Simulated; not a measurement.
# SnAuCa, a composed functional: a self-consistent calculation at fixed positions

Program: an electronic-structure code (development build), plane waves with its own PAW datasets. The cell is a known structure type with other elements put in, at an estimated volume. It was generated, and needn't be a real material.

## Input

Lengths are in Å, energies in eV and positions fractional. Keys for the starting density, mixing and convergence are left out.

```yaml
crystal:
  lattice:
    - [0.0, 3.359837, 3.359837]
    - [3.359837, 0.0, 3.359837]
    - [3.359837, 3.359837, 0.0]
  atoms:
    - { symbol: Sn, position: [0.0, 0.0, 0.0] }
    - { symbol: Au, position: [0.75, 0.75, 0.75] }
    - { symbol: Ca, position: [0.5, 0.5, 0.5] }
kpoints:
  mp_grid: { grid: [5, 5, 5], shift: [0.0, 0.0, 0.0] }
magnetization:
  spin_polarized: false
scf:
  occupations: { method: fermi_dirac }
  lower_state_search: "off"
hamiltonian:
  pseudopotentials: { kind: paw }
  xc: { exchange: r2scan, correlation: pbe }
basis:
  ecutwfc: 500
```

## Result

- Free energy: -21023.6396 eV per cell, -7007.8799 eV per atom (its zero depends on the PAW datasets)
- Energy extrapolated to zero smearing: -21023.6161 eV per cell
- Valence electrons: 43
- k-points at the start of the run: 10
- Spin: not polarised

Electrons near each atom are the smooth valence density's integral over a sphere (radii in Å: Sn 1.40, Au 1.40, Ca 1.40). The spheres may overlap, only waves up to 11 Å⁻¹ are summed, and the values aren't ionic charges.

| Atom | Electrons |
|---|---|
| Sn 1 | 12.23 |
| Au 2 | 17.97 |
| Ca 3 | 8.50 |

Long-wave Fourier components of the smooth valence density, as the integral over the cell of the density times exp(-iG·r), in electrons:

| h k l | d, Å | Re | Im |
|---|---|---|---|
| 0 0 1 | 3.880 | 3.13 | 14.1 |
| 0 1 0 | 3.880 | 3.13 | 14.1 |
| 1 0 0 | 3.880 | 3.13 | 14.1 |
| 1 1 1 | 3.880 | 3.13 | -14.1 |
| 0 1 1 | 3.360 | 2.16 | 0.00 |
| 1 0 1 | 3.360 | 2.16 | 0.00 |
| 1 1 0 | 3.360 | 2.16 | 0.00 |
| 0 1 -1 | 2.376 | 20.0 | 0.00 |
| 1 0 -1 | 2.376 | 20.0 | 0.00 |
| 1 1 2 | 2.376 | 20.0 | 0.00 |
| 1 2 1 | 2.376 | 20.0 | 0.00 |
| 1 -1 0 | 2.376 | 20.0 | 0.00 |
| 2 1 1 | 2.376 | 20.0 | 0.00 |
| 1 1 -1 | 2.026 | 1.63 | 7.12 |

This state isn't known to be the ground state.
